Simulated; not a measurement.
# Sc3SnB, a composed functional: a self-consistent calculation at fixed positions

Program: an electronic-structure code (development build), plane waves with its own PAW datasets. The cell is a slab in vacuum. It was generated, and needn't be a real material.

## Input

Lengths are in Å, energies in eV and positions fractional. Keys for the starting density, mixing and convergence are left out.

```yaml
crystal:
  lattice:
    - [4.638314, 0.0, 0.0]
    - [-0.04736, -4.764085, 0.0]
    - [0.0, 0.0, 15.294794]
  atoms:
    - { symbol: Sc, position: [0.48043, 0.010103, 0.072619] }
    - { symbol: Sc, position: [0.000422, 0.491055, 0.077259] }
    - { symbol: Sc, position: [0.487184, 0.485499, 0.229165] }
    - { symbol: Sn, position: [0.998396, 0.988472, 0.223739] }
    - { symbol: B, position: [0.503573, 0.464042, 0.071721] }
kpoints:
  mp_grid: { grid: [4, 4, 1], shift: [0.5, 0.0, 0.0] }
magnetization:
  spin_polarized: false
scf:
  occupations: { method: gaussian, width: 0.0159 }
  lower_state_search: "off"
hamiltonian:
  pseudopotentials: { kind: paw }
  xc: { exchange: r2scan, correlation: pbesol }
basis:
  ecutwfc: 500
```

## Result

- Free energy: -12636.5700 eV per cell, -2527.3140 eV per atom (its zero depends on the PAW datasets)
- Energy extrapolated to zero smearing: -12636.5691 eV per cell
- Valence electrons: 50
- k-points at the start of the run: 8
- Spin: not polarised

Electrons near each atom are the smooth valence density's integral over a sphere (radii in Å: Sc 1.40, Sn 1.40, B 1.15). The spheres may overlap, only waves up to 11 Å⁻¹ are summed, and the values aren't ionic charges.

| Atom | Electrons |
|---|---|
| Sc 1 | 9.49 |
| Sc 2 | 9.49 |
| Sc 3 | 9.29 |
| Sn 4 | 12.23 |
| B 5 | 2.84 |

Long-wave Fourier components of the smooth valence density, as its integral over the cell times exp(-iG·r), in electrons:

| h k l | d, Å | Re | Im |
|---|---|---|---|
| 0 0 1 | 15.295 | 25.4 | -35.1 |
| 0 0 2 | 7.647 | -8.32 | -25.0 |
| 0 0 3 | 5.098 | -5.83 | -1.70 |
| 0 1 0 | 4.764 | 0.32 | -1.59 |
| 1 0 0 | 4.638 | 0.34 | -1.54 |
| 0 1 1 | 4.548 | -2.18 | -2.94 |
| 0 1 -1 | 4.548 | -0.89 | 0.11 |
| 1 0 1 | 4.439 | -2.69 | -2.86 |
| 1 0 -1 | 4.439 | -0.74 | 0.98 |
| 0 1 2 | 4.044 | -4.50 | -0.19 |
| 0 1 -2 | 4.044 | -2.29 | -1.70 |
| 1 0 2 | 3.966 | -4.95 | 0.20 |
| 1 0 -2 | 3.966 | -3.18 | -0.28 |
| 0 0 4 | 3.824 | 8.80 | -6.43 |

This state isn't known to be the ground state.
